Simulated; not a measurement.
# Gd2Si4, PBE0: a self-consistent calculation at fixed positions

Program: an electronic-structure code (development build), plane waves with its own PAW datasets. The cell is a known structure type with other elements put in, at an estimated volume. It was generated, and needn't be a real material.

## Input

Lengths are in Å, energies in eV and positions fractional. Keys for the starting density, mixing and convergence are left out.

```yaml
crystal:
  lattice:
    - [0.0, 4.272026, 0.0]
    - [4.272026, 0.0, 0.0]
    - [2.136013, 2.136013, -6.774298]
  atoms:
    - { symbol: Gd, position: [0.0, 0.0, 0.0], spin: 7.0 }
    - { symbol: Gd, position: [0.75, 0.25, 0.5], spin: -7.0 }
    - { symbol: Si, position: [0.414, 0.414, 0.172], spin: 0.0 }
    - { symbol: Si, position: [0.164, 0.664, 0.672], spin: 0.0 }
    - { symbol: Si, position: [0.336, 0.836, 0.328], spin: 0.0 }
    - { symbol: Si, position: [0.586, 0.586, 0.828], spin: 0.0 }
kpoints:
  mp_grid: { grid: [5, 5, 3], shift: [0, 0, 0] }
magnetization:
  spin_polarized: true
scf:
  occupations: { method: gaussian, width: 0.058 }
hamiltonian:
  pseudopotentials: { kind: paw }
  xc: pbe0
basis:
  ecutwfc: 420
```

## Result

- Free energy: -21215.4602 eV per cell, -3535.9100 eV per atom (its zero depends on the PAW datasets)
- Energy extrapolated to zero smearing: -21215.4602 eV per cell
- Valence electrons: 52
- k-points at the start of the run: 24
- Spin: collinear
- Total spin moment of the cell: about 0.0 μB

Electrons near each atom are the smooth valence density's integral over a sphere (radii in Å: Gd 1.40, Si 1.40). The spheres may overlap, only waves up to 11 Å⁻¹ are summed, and the values aren't ionic charges. The spin moments are the program's own, from other spheres that don't overlap.

| Atom | Electrons | Spin moment, μB |
|---|---|---|
| Gd 1 | 15.64 | 7.11 |
| Gd 2 | 15.64 | -7.10 |
| Si 3 | 3.55 | 0.00 |
| Si 4 | 3.55 | 0.01 |
| Si 5 | 3.55 | 0.01 |
| Si 6 | 3.55 | 0.00 |

Long-wave Fourier components of the smooth valence density, as its integral over the cell times exp(-iG·r), in electrons:

| h k l | d, Å | Re | Im |
|---|---|---|---|
| 0 1 0 | 4.074 | 9.41 | -9.41 |
| 0 1 1 | 4.074 | 9.42 | 9.42 |
| 1 0 0 | 4.074 | 9.41 | 9.41 |
| 1 0 1 | 4.074 | 9.42 | -9.42 |
| 0 0 2 | 3.387 | 19.4 | 0.00 |
| 0 1 2 | 3.103 | 10.7 | -10.7 |
| 0 1 -1 | 3.103 | 10.7 | 10.7 |
| 1 0 2 | 3.103 | 10.7 | 10.7 |
| 1 0 -1 | 3.103 | 10.7 | -10.7 |
| 1 1 0 | 2.759 | 20.6 | 0.00 |
| 1 1 2 | 2.759 | 20.6 | 0.00 |
| 1 -1 1 | 2.759 | 20.6 | 0.00 |
| 1 -1 -1 | 2.759 | 20.6 | 0.00 |
| 0 1 3 | 2.288 | 8.32 | 8.32 |

This state isn't known to be the ground state.
